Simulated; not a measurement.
# Cu2O4Rb2, a composed functional: a self-consistent calculation at fixed positions

Program: an electronic-structure code (development build), plane waves with its own PAW datasets. The cell matches entry 1527506 of the Crystallography Open Database, at 1.018 times its volume per atom.

## Input

Lengths are in Å, energies in eV and positions fractional. Keys for the starting density, mixing and convergence are left out.

```yaml
crystal:
  lattice:
    - [4.808503, 0.0, 0.0]
    - [2.404252, -6.045838, 0.0]
    - [0.0, 0.0, -5.462379]
  atoms:
    - { symbol: Cu, position: [0.0, 0.0, 0.75] }
    - { symbol: Cu, position: [0.0, 0.0, 0.25] }
    - { symbol: O, position: [0.104, 0.792, 0.0] }
    - { symbol: O, position: [0.896, 0.208, 0.5] }
    - { symbol: O, position: [0.896, 0.208, 0.0] }
    - { symbol: O, position: [0.104, 0.792, 0.5] }
    - { symbol: Rb, position: [0.308, 0.384, 0.75] }
    - { symbol: Rb, position: [0.692, 0.616, 0.25] }
kpoints:
  mp_grid: { grid: [3, 2, 2], shift: [0, 0, 0] }
magnetization:
  spin_polarized: false
scf:
  occupations: { method: fermi_dirac }
hamiltonian:
  pseudopotentials: { kind: paw }
  xc:
    exchange: pbe
    correlation: pbe
    exx: { coeff: 0.178, omega: 0.121 }
basis:
  ecutwfc: 420
```

## Result

The hybrid ran on the mesh above. Its free energy and density were then corrected to a 4×3×4 mesh, by adding the change that a PBE run showed between the two meshes.

- Free energy: -22053.7068 eV per cell, -2756.7134 eV per atom (its zero depends on the PAW datasets)
- Valence electrons: 80
- k-points at the start of the run: 8
- Spin: not polarised

Electrons near each atom are the smooth valence density's integral over a sphere (radii in Å: Cu 1.40, O 0.95, Rb 1.40). The spheres may overlap, only waves up to 11 Å⁻¹ are summed, and the values aren't ionic charges.

| Atom | Electrons |
|---|---|
| Cu 1 | 19.69 |
| Cu 2 | 19.69 |
| O 3 | 5.62 |
| O 4 | 5.62 |
| O 5 | 5.62 |
| O 6 | 5.62 |
| Rb 7 | 7.50 |
| Rb 8 | 7.50 |

Long-wave Fourier components of the smooth valence density, as its integral over the cell times exp(-iG·r), in electrons:

| h k l | d, Å | Re | Im |
|---|---|---|---|
| 0 1 0 | 6.046 | 30.2 | 0.00 |
| 1 1 0 | 4.468 | 45.7 | 0.00 |
| 1 0 0 | 4.468 | 45.7 | 0.00 |
| 0 1 1 | 4.053 | 7.60 | 0.00 |
| 0 1 -1 | 4.053 | -7.60 | 0.00 |
| 1 0 1 | 3.458 | 9.25 | 0.00 |
| 1 0 -1 | 3.458 | -9.25 | 0.00 |
| 1 1 1 | 3.458 | -9.25 | 0.00 |
| 1 1 -1 | 3.458 | 9.25 | 0.00 |
| 1 2 0 | 3.089 | 29.8 | 0.00 |
| 1 -1 0 | 3.089 | 29.8 | 0.00 |
| 0 2 0 | 3.023 | 13.9 | 0.00 |
| 0 0 2 | 2.731 | -17.9 | 0.00 |
| 1 -1 1 | 2.689 | -3.32 | 0.00 |

This state isn't known to be the ground state.
